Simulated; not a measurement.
# Mo4N2, r2SCAN with spin-orbit coupling: a self-consistent calculation at fixed positions

Program: an electronic-structure code (development build), plane waves with its own PAW datasets. The cell is strained, with displaced atoms. It was generated, and needn't be a real material.

## Input

Lengths are in Å, energies in eV and positions fractional. Keys for the starting density, mixing and convergence are left out.

```yaml
crystal:
  lattice:
    - [-0.058497, 4.118986, -0.108205]
    - [4.180462, -0.058497, 0.032397]
    - [2.030129, 2.133297, -4.022218]
  atoms:
    - { symbol: Mo, position: [0.265272, 0.258097, 0.48795], spin: 2, spin_axis: [0.40724, 0.42794, -0.80686] }
    - { symbol: Mo, position: [0.014271, 0.510374, 0.98912], spin: 2, spin_axis: [0.40724, 0.42794, -0.80686] }
    - { symbol: Mo, position: [0.513961, 0.975334, 0.014185], spin: 2, spin_axis: [0.40724, 0.42794, -0.80686] }
    - { symbol: Mo, position: [0.74581, 0.747407, 0.504209], spin: 2, spin_axis: [0.40724, 0.42794, -0.80686] }
    - { symbol: "N", position: [0.000448, 0.021977, 0.986295] }
    - { symbol: "N", position: [0.774944, 0.254098, 0.489823] }
kpoints:
  mp_grid: { grid: [5, 5, 5], shift: [0.5, 0.5, 0.0] }
magnetization:
  noncollinear: true
  spin_orbit: true
scf:
  occupations: { method: gaussian, width: 0.0489 }
hamiltonian:
  pseudopotentials: { kind: paw_fr }
  xc: r2scan
basis:
  ecutwfc: 500
```

## Result

- Free energy: -20618.3326 eV per cell, -3436.3888 eV per atom (its zero depends on the PAW datasets)
- Energy extrapolated to zero smearing: -20618.3299 eV per cell
- Valence electrons: 66
- k-points at the start of the run: 125
- Spin: spinor wavefunctions, with every site's spin moment under 0.01 μB

Electrons near each atom are the smooth valence density's integral over a sphere (radii in Å: Mo 1.40, N 1.02). The spheres may overlap, only waves up to 11 Å⁻¹ are summed, and the values aren't ionic charges.

| Atom | Electrons |
|---|---|
| Mo 1 | 13.30 |
| Mo 2 | 13.24 |
| Mo 3 | 13.24 |
| Mo 4 | 13.16 |
| N 5 | 5.39 |
| N 6 | 5.35 |

Long-wave Fourier components of the smooth valence density, as its integral over the cell times exp(-iG·r), in electrons:

| h k l | d, Å | Re | Im |
|---|---|---|---|
| 0 0 1 | 3.980 | -0.04 | -0.61 |
| 1 0 1 | 3.734 | 3.70 | -1.91 |
| 0 1 0 | 3.722 | 2.85 | -2.16 |
| 0 1 1 | 3.678 | 3.21 | 4.09 |
| 1 0 0 | 3.580 | 3.09 | 3.61 |
| 1 -1 0 | 2.973 | 0.22 | 2.69 |
| 1 1 1 | 2.892 | 0.03 | 0.60 |
| 1 -1 1 | 2.438 | -18.1 | 2.06 |
| 1 1 2 | 2.369 | -17.5 | 0.72 |
| 1 -1 -1 | 2.329 | -17.0 | 1.46 |
| 1 1 0 | 2.311 | -16.7 | 0.20 |
| 1 0 2 | 2.284 | 3.15 | 4.63 |
| 0 1 -1 | 2.255 | 3.37 | 3.79 |
| 0 1 2 | 2.225 | 3.33 | -2.74 |

This state isn't known to be the ground state.
